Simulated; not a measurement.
# Sn3NiSrGa, a composed functional: a self-consistent calculation at fixed positions

Program: an electronic-structure code (development build), plane waves with its own PAW datasets. The cell is a crystal's, with a point defect. It was generated, and needn't be a real material.

## Input

Lengths are in Å, energies in eV and positions fractional. Keys for the starting density, mixing and convergence are left out.

```yaml
crystal:
  lattice:
    - [0.038998, 4.92743, 0.134339]
    - [4.748453, 0.038998, 0.035967]
    - [2.352447, 2.329036, -5.526752]
  atoms:
    - { symbol: Sn, position: [0.719305, 0.234785, 0.518435] }
    - { symbol: Sn, position: [0.249035, 0.749304, 0.497492] }
    - { symbol: Sn, position: [0.431426, 0.429925, 0.144175] }
    - { symbol: Ni, position: [0.668018, 0.671182, 0.683472] }
    - { symbol: Sr, position: [0.987308, 0.032344, 0.004429] }
    - { symbol: Ga, position: [0.143842, 0.264358, 0.528666] }
kpoints:
  mp_grid: { grid: [4, 4, 3], shift: [0.0, 0.5, 0.0] }
magnetization:
  spin_polarized: false
scf:
  occupations: { method: gaussian, width: 0.0117 }
  lower_state_search: "off"
hamiltonian:
  pseudopotentials: { kind: paw }
  xc: { exchange: { rpbe: 0.41, rpw86: 0.59 }, correlation: lyp }
basis:
  ecutwfc: 420
```

## Result

- Free energy: -31383.9026 eV per cell, -5230.6504 eV per atom (its zero depends on the PAW datasets)
- Energy extrapolated to zero smearing: -31383.9026 eV per cell
- Valence electrons: 83
- k-points at the start of the run: 24
- Spin: not polarised

Electrons near each atom are the smooth valence density's integral over a sphere (radii in Å: Sn 1.40, Ni 1.38, Sr 1.40, Ga 1.40). The spheres may overlap, only waves up to 11 Å⁻¹ are summed, and the values aren't ionic charges.

| Atom | Electrons |
|---|---|
| Sn 1 | 12.73 |
| Sn 2 | 12.59 |
| Sn 3 | 12.60 |
| Ni 4 | 17.70 |
| Sr 5 | 8.13 |
| Ga 6 | 13.33 |

Long-wave Fourier components of the smooth valence density, as its integral over the cell times exp(-iG·r), in electrons:

| h k l | d, Å | Re | Im |
|---|---|---|---|
| 0 0 1 | 5.605 | -26.6 | 8.95 |
| 1 0 0 | 4.599 | -6.20 | 1.05 |
| 1 0 1 | 4.418 | -16.7 | 2.15 |
| 0 1 0 | 4.394 | -10.6 | -2.76 |
| 0 1 1 | 4.349 | -9.38 | 1.21 |
| 1 1 1 | 3.444 | 19.8 | -1.21 |
| 1 -1 0 | 3.391 | 17.6 | 7.51 |
| 1 0 -1 | 3.058 | 12.0 | 0.24 |
| 1 1 0 | 3.000 | 10.9 | -8.55 |
| 0 1 -1 | 2.957 | 13.6 | 1.20 |
| 1 -1 -1 | 2.937 | 14.6 | -10.6 |
| 0 1 2 | 2.916 | 10.4 | -4.52 |
| 1 0 2 | 2.901 | 19.3 | -3.52 |
| 1 1 2 | 2.873 | 12.3 | 4.63 |

This state isn't known to be the ground state.
